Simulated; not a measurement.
# O3Au2K2Na4, LDA: a self-consistent calculation at fixed positions

Program: an electronic-structure code (development build), plane waves with its own PAW datasets. The cell is a crystal's, with a point defect. It was generated, and needn't be a real material.

## Input

Lengths are in Å, energies in eV and positions fractional. Keys for the starting density, mixing and convergence are left out.

```yaml
crystal:
  lattice:
    - [9.967828, -0.251074, -0.011551]
    - [-0.133959, 5.321425, 0.03894]
    - [-0.004505, 0.028465, 4.063278]
  atoms:
    - { symbol: O, position: [0.144168, 0.755828, 0.000455] }
    - { symbol: O, position: [0.849441, 0.25436, 0.992087] }
    - { symbol: O, position: [0.35404, 0.250111, 0.495164] }
    - { symbol: Au, position: [5.0e-05, 0.009545, 0.99155] }
    - { symbol: Au, position: [0.498248, 0.504299, 0.495318] }
    - { symbol: K, position: [0.004224, 0.499896, 0.504697] }
    - { symbol: K, position: [0.502724, 0.002894, 0.008149] }
    - { symbol: Na, position: [0.267788, 0.40122, 0.995424] }
    - { symbol: Na, position: [0.731963, 0.598954, 0.992002] }
    - { symbol: Na, position: [0.764879, 0.101316, 0.507659] }
    - { symbol: Na, position: [0.235975, 0.901154, 0.497196] }
kpoints:
  mp_grid: { grid: [2, 4, 5], shift: [0.0, 0.0, 0.0] }
magnetization:
  spin_polarized: false
scf:
  occupations: { method: fermi_dirac }
  lower_state_search: "off"
hamiltonian:
  pseudopotentials: { kind: paw }
  xc: lda
basis:
  ecutwfc: 420
```

## Result

- Free energy: -36256.3370 eV per cell, -3296.0306 eV per atom (its zero depends on the PAW datasets)
- Energy extrapolated to zero smearing: -36256.3343 eV per cell
- Valence electrons: 110
- k-points at the start of the run: 22
- Spin: not polarised

Electrons near each atom are the smooth valence density's integral over a sphere (radii in Å: O 0.95, Au 1.40, K 1.40, Na 1.40). The spheres may overlap, only waves up to 11 Å⁻¹ are summed, and the values aren't ionic charges.

| Atom | Electrons |
|---|---|
| O 1 | 5.57 |
| O 2 | 5.56 |
| O 3 | 5.62 |
| Au 4 | 18.00 |
| Au 5 | 18.00 |
| K 6 | 7.88 |
| K 7 | 7.87 |
| Na 8 | 8.40 |
| Na 9 | 8.37 |
| Na 10 | 8.38 |
| Na 11 | 8.50 |

Long-wave Fourier components of the smooth valence density, as its integral over the cell times exp(-iG·r), in electrons:

| h k l | d, Å | Re | Im |
|---|---|---|---|
| 1 0 0 | 9.958 | 3.09 | -4.83 |
| 0 1 0 | 5.316 | -0.21 | -6.27 |
| 2 0 0 | 4.979 | 10.4 | 4.86 |
| 1 -1 0 | 4.791 | 15.5 | -2.14 |
| 1 1 0 | 4.595 | 24.1 | 2.07 |
| 0 0 1 | 4.063 | 5.07 | 1.10 |
| 1 0 -1 | 3.764 | 23.0 | 2.70 |
| 1 0 1 | 3.760 | 21.0 | 6.33 |
| 2 -1 0 | 3.729 | -18.4 | -1.64 |
| 2 1 0 | 3.546 | 17.8 | 1.09 |
| 3 0 0 | 3.319 | -3.64 | -2.69 |
| 0 1 1 | 3.251 | 13.7 | 3.84 |
| 0 1 -1 | 3.206 | 12.7 | 3.18 |
| 2 0 -1 | 3.151 | -1.16 | -4.15 |

This state isn't known to be the ground state.
